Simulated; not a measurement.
# Ho2Au4, PBE: a self-consistent calculation at fixed positions

Program: an electronic-structure code (development build), plane waves with its own PAW datasets. The cell is strained, with displaced atoms. It was generated, and needn't be a real material.

## Input

Lengths are in Å, energies in eV and positions fractional. Keys for the starting density, mixing and convergence are left out.

```yaml
crystal:
  lattice:
    - [-1.825581, 5.468403, 4.539294]
    - [3.728126, 0.035805, -0.012523]
    - [1.897192, 1.916834, -4.625854]
  atoms:
    - { symbol: Ho, position: [0.979943, 0.989553, 0.000298], spin: 4.0 }
    - { symbol: Ho, position: [0.52943, 0.007851, 0.512323], spin: -4.0 }
    - { symbol: Au, position: [0.18948, 0.330222, 0.516492] }
    - { symbol: Au, position: [0.672766, 0.400965, 0.963552] }
    - { symbol: Au, position: [0.290147, 0.609758, 0.038782] }
    - { symbol: Au, position: [0.858063, 0.662898, 0.564329] }
kpoints:
  mp_grid: { grid: [3, 5, 4], shift: [0.0, 0.0, 0.0] }
magnetization:
  spin_polarized: true
scf:
  occupations: { method: tetrahedron }
hamiltonian:
  pseudopotentials: { kind: paw }
  xc: pbe
basis:
  ecutwfc: 420
```

## Result

- Free energy: -75239.5927 eV per cell, -12539.9321 eV per atom (its zero depends on the PAW datasets)
- Valence electrons: 118
- k-points at the start of the run: 31
- Spin: collinear
- Total spin moment of the cell: about 0.0 μB

Electrons near each atom are the smooth valence density's integral over a sphere (radii in Å: Ho 1.40, Au 1.40). The spheres may overlap, only waves up to 11 Å⁻¹ are summed, and the values aren't ionic charges. The spin moments are the program's own, from other spheres that don't overlap.

| Atom | Electrons | Spin moment, μB |
|---|---|---|
| Ho 1 | 19.04 | 3.65 |
| Ho 2 | 18.94 | -3.61 |
| Au 3 | 17.85 | 0.00 |
| Au 4 | 17.96 | 0.00 |
| Au 5 | 17.89 | 0.00 |
| Au 6 | 17.97 | 0.00 |

Long-wave Fourier components of the smooth valence density, as its integral over the cell times exp(-iG·r), in electrons:

| h k l | d, Å | Re | Im |
|---|---|---|---|
| 1 0 0 | 6.797 | 5.05 | 1.80 |
| 0 0 1 | 4.770 | 0.53 | 8.79 |
| 1 0 -1 | 4.597 | 18.3 | -1.33 |
| 1 -1 -1 | 3.462 | 0.33 | -3.37 |
| 1 0 1 | 3.453 | -1.12 | 2.85 |
| 0 1 0 | 3.447 | -4.50 | 0.65 |
| 2 0 0 | 3.399 | -3.08 | -2.34 |
| 0 1 1 | 3.308 | -6.78 | 1.29 |
| 2 0 -1 | 3.262 | -5.77 | 1.75 |
| 1 -1 0 | 3.253 | 5.31 | -0.35 |
| 1 1 0 | 2.922 | -3.13 | 10.1 |
| 2 -1 -1 | 2.901 | -0.70 | 13.2 |
| 1 1 1 | 2.648 | 62.3 | -7.59 |
| 2 -1 0 | 2.598 | 62.0 | -2.60 |

This state isn't known to be the ground state. An open f shell has many self-consistent states, and a run often ends in a higher one.
